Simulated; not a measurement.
# W4Cl24H, a composed functional: a self-consistent calculation at fixed positions

Program: an electronic-structure code (development build), plane waves with its own PAW datasets. The cell is a crystal's, with a point defect. It was generated, and needn't be a real material.

## Input

Lengths are in Å, energies in eV and positions fractional. Keys for the starting density, mixing and convergence are left out.

```yaml
crystal:
  lattice:
    - [9.058491, 1.995698, 5.456269]
    - [-2.715771, 8.452981, -5.472919]
    - [-2.989903, 1.627899, 5.523918]
  atoms:
    - { symbol: W, position: [0.995783, 0.99759, 0.993656] }
    - { symbol: W, position: [0.016292, 0.517975, 0.500772] }
    - { symbol: W, position: [0.510457, 0.512409, 0.986612] }
    - { symbol: W, position: [0.492177, 0.990477, 0.496948] }
    - { symbol: Cl, position: [0.177652, 0.607564, 0.680735] }
    - { symbol: Cl, position: [0.196538, 0.116845, 0.166886] }
    - { symbol: Cl, position: [0.683538, 0.102167, 0.666492] }
    - { symbol: Cl, position: [0.693959, 0.595216, 0.193432] }
    - { symbol: Cl, position: [0.389419, 0.453862, 0.296213] }
    - { symbol: Cl, position: [0.404638, 0.95332, 0.776252] }
    - { symbol: Cl, position: [0.884917, 0.96002, 0.319179] }
    - { symbol: Cl, position: [0.901924, 0.469278, 0.832662] }
    - { symbol: Cl, position: [0.037501, 0.313992, 0.507174] }
    - { symbol: Cl, position: [0.05956, 0.827629, 0.985861] }
    - { symbol: Cl, position: [0.542169, 0.827354, 0.517003] }
    - { symbol: Cl, position: [0.549988, 0.31456, 0.996961] }
    - { symbol: Cl, position: [0.310007, 0.386013, 0.861645] }
    - { symbol: Cl, position: [0.318806, 0.886157, 0.304716] }
    - { symbol: Cl, position: [0.811798, 0.90927, 0.831133] }
    - { symbol: Cl, position: [0.805035, 0.390902, 0.349698] }
    - { symbol: Cl, position: [0.110742, 0.54968, 0.18103] }
    - { symbol: Cl, position: [0.119356, 0.036876, 0.675358] }
    - { symbol: Cl, position: [0.61977, 0.0363, 0.208932] }
    - { symbol: Cl, position: [0.606933, 0.554612, 0.694899] }
    - { symbol: Cl, position: [0.460476, 0.699371, 0.979276] }
    - { symbol: Cl, position: [0.438903, 0.160011, 0.494537] }
    - { symbol: Cl, position: [0.968649, 0.190532, 0.990051] }
    - { symbol: Cl, position: [0.956774, 0.69051, 0.483855] }
    - { symbol: H, position: [0.907112, 0.593447, 0.090587] }
kpoints:
  mp_grid: { grid: [2, 2, 3], shift: [0.5, 0.0, 0.0] }
magnetization:
  spin_polarized: false
scf:
  occupations: { method: fermi_dirac }
  lower_state_search: "off"
hamiltonian:
  pseudopotentials: { kind: paw }
  xc: { exchange: r2scan, correlation: pbesol }
basis:
  ecutwfc: 500
```

## Result

- Free energy: -67751.7352 eV per cell, -2336.2667 eV per atom (its zero depends on the PAW datasets)
- Energy extrapolated to zero smearing: -67751.6408 eV per cell
- Valence electrons: 225
- k-points at the start of the run: 6
- Spin: not polarised

Electrons near each atom are the smooth valence density's integral over a sphere (radii in Å: W 1.40, Cl 1.28, H 0.66). The spheres may overlap, only waves up to 11 Å⁻¹ are summed, and the values aren't ionic charges.

| Atom | Electrons |
|---|---|
| W 1 | 12.86 |
| W 2 | 12.98 |
| W 3 | 12.82 |
| W 4 | 13.89 |
| Cl 5 | 6.47 |
| Cl 6 | 6.25 |
| Cl 7 | 6.35 |
| Cl 8 | 6.26 |
| Cl 9 | 6.30 |
| Cl 10 | 6.65 |
| Cl 11 | 6.25 |
| Cl 12 | 6.23 |
| Cl 13 | 6.32 |
| Cl 14 | 6.44 |
| Cl 15 | 6.69 |
| Cl 16 | 6.32 |
| Cl 17 | 6.29 |
| Cl 18 | 6.37 |
| Cl 19 | 6.34 |
| Cl 20 | 6.24 |
| Cl 21 | 6.31 |
| Cl 22 | 6.27 |
| Cl 23 | 6.37 |
| Cl 24 | 6.42 |
| Cl 25 | 6.36 |
| Cl 26 | 6.54 |
| Cl 27 | 6.39 |
| Cl 28 | 6.42 |
| H 29 | 0.39 |

Long-wave Fourier components of the smooth valence density, as its integral over the cell times exp(-iG·r), in electrons:

| h k l | d, Å | Re | Im |
|---|---|---|---|
| 1 0 0 | 10.126 | 0.30 | -1.05 |
| 0 1 0 | 9.779 | 2.18 | 4.32 |
| 1 -1 0 | 8.577 | -2.88 | 0.35 |
| 0 0 1 | 6.430 | 0.35 | 1.20 |
| 1 1 0 | 6.105 | -3.48 | -1.15 |
| 0 1 -1 | 5.636 | -3.31 | -2.96 |
| 1 0 1 | 5.562 | 1.93 | -0.51 |
| 1 -1 1 | 5.504 | 49.9 | 1.31 |
| 1 0 -1 | 5.304 | 0.81 | 0.44 |
| 2 -1 0 | 5.253 | -0.89 | -0.06 |
| 0 1 1 | 5.144 | -5.93 | -0.26 |
| 1 -2 0 | 5.107 | -0.96 | 7.05 |
| 2 0 0 | 5.063 | 55.9 | -2.77 |
| 0 2 0 | 4.889 | 60.6 | -2.42 |

This state isn't known to be the ground state.
